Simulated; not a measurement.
# Ba2Hg2Cl2, a composed functional: a self-consistent calculation at fixed positions

Program: an electronic-structure code (development build), plane waves with its own PAW datasets. The cell is a known structure type with other elements put in, at an estimated volume. It was generated, and needn't be a real material.

## Input

Lengths are in Å, energies in eV and positions fractional. Keys for the starting density, mixing and convergence are left out.

```yaml
crystal:
  lattice:
    - [4.795383, 0.0, 0.0]
    - [0.0, 4.795383, 0.0]
    - [0.0, 0.0, 7.834925]
  atoms:
    - { symbol: Ba, position: [0.0, 0.5, 0.215] }
    - { symbol: Ba, position: [0.5, 0.0, 0.785] }
    - { symbol: Hg, position: [0.0, 0.0, 0.0] }
    - { symbol: Hg, position: [0.5, 0.5, 0.0] }
    - { symbol: Cl, position: [0.0, 0.5, 0.65] }
    - { symbol: Cl, position: [0.5, 0.0, 0.35] }
kpoints:
  mp_grid: { grid: [4, 4, 3], shift: [0.0, 0.0, 0.5] }
magnetization:
  spin_polarized: false
scf:
  occupations: { method: gaussian, width: 0.1926 }
  lower_state_search: "off"
hamiltonian:
  pseudopotentials: { kind: paw }
  xc:
    exchange: { pbe: { weight: 1.0, kappa: 0.527, mu: 0.1892 } }
    correlation: lyp
basis:
  ecutwfc: 420
```

## Result

- Free energy: -41438.8211 eV per cell, -6906.4702 eV per atom (its zero depends on the PAW datasets)
- Energy extrapolated to zero smearing: -41438.7792 eV per cell
- Valence electrons: 74
- k-points at the start of the run: 12
- Spin: not polarised

Electrons near each atom are the smooth valence density's integral over a sphere (radii in Å: Ba 1.40, Hg 1.40, Cl 1.28). The spheres may overlap, only waves up to 11 Å⁻¹ are summed, and the values aren't ionic charges.

| Atom | Electrons |
|---|---|
| Ba 1 | 7.48 |
| Ba 2 | 7.48 |
| Hg 3 | 18.79 |
| Hg 4 | 18.79 |
| Cl 5 | 6.15 |
| Cl 6 | 6.15 |

Long-wave Fourier components of the smooth valence density, as its integral over the cell times exp(-iG·r), in electrons:

| h k l | d, Å | Re | Im |
|---|---|---|---|
| 0 0 1 | 7.835 | 33.2 | 0.00 |
| 0 1 1 | 4.090 | 0.00 | 2.39 |
| 0 1 -1 | 4.090 | 0.00 | -2.39 |
| 1 0 1 | 4.090 | 0.00 | -2.39 |
| 1 0 -1 | 4.090 | 0.00 | 2.39 |
| 0 0 2 | 3.917 | 18.2 | 0.00 |
| 1 1 0 | 3.391 | 10.6 | 0.00 |
| 1 -1 0 | 3.391 | 10.6 | 0.00 |
| 1 1 1 | 3.112 | 28.5 | 0.00 |
| 1 1 -1 | 3.112 | 28.5 | 0.00 |
| 1 -1 1 | 3.112 | 28.5 | 0.00 |
| 1 -1 -1 | 3.112 | 28.5 | 0.00 |
| 0 1 2 | 3.034 | 0.00 | 9.81 |
| 0 1 -2 | 3.034 | 0.00 | -9.81 |

This state isn't known to be the ground state.
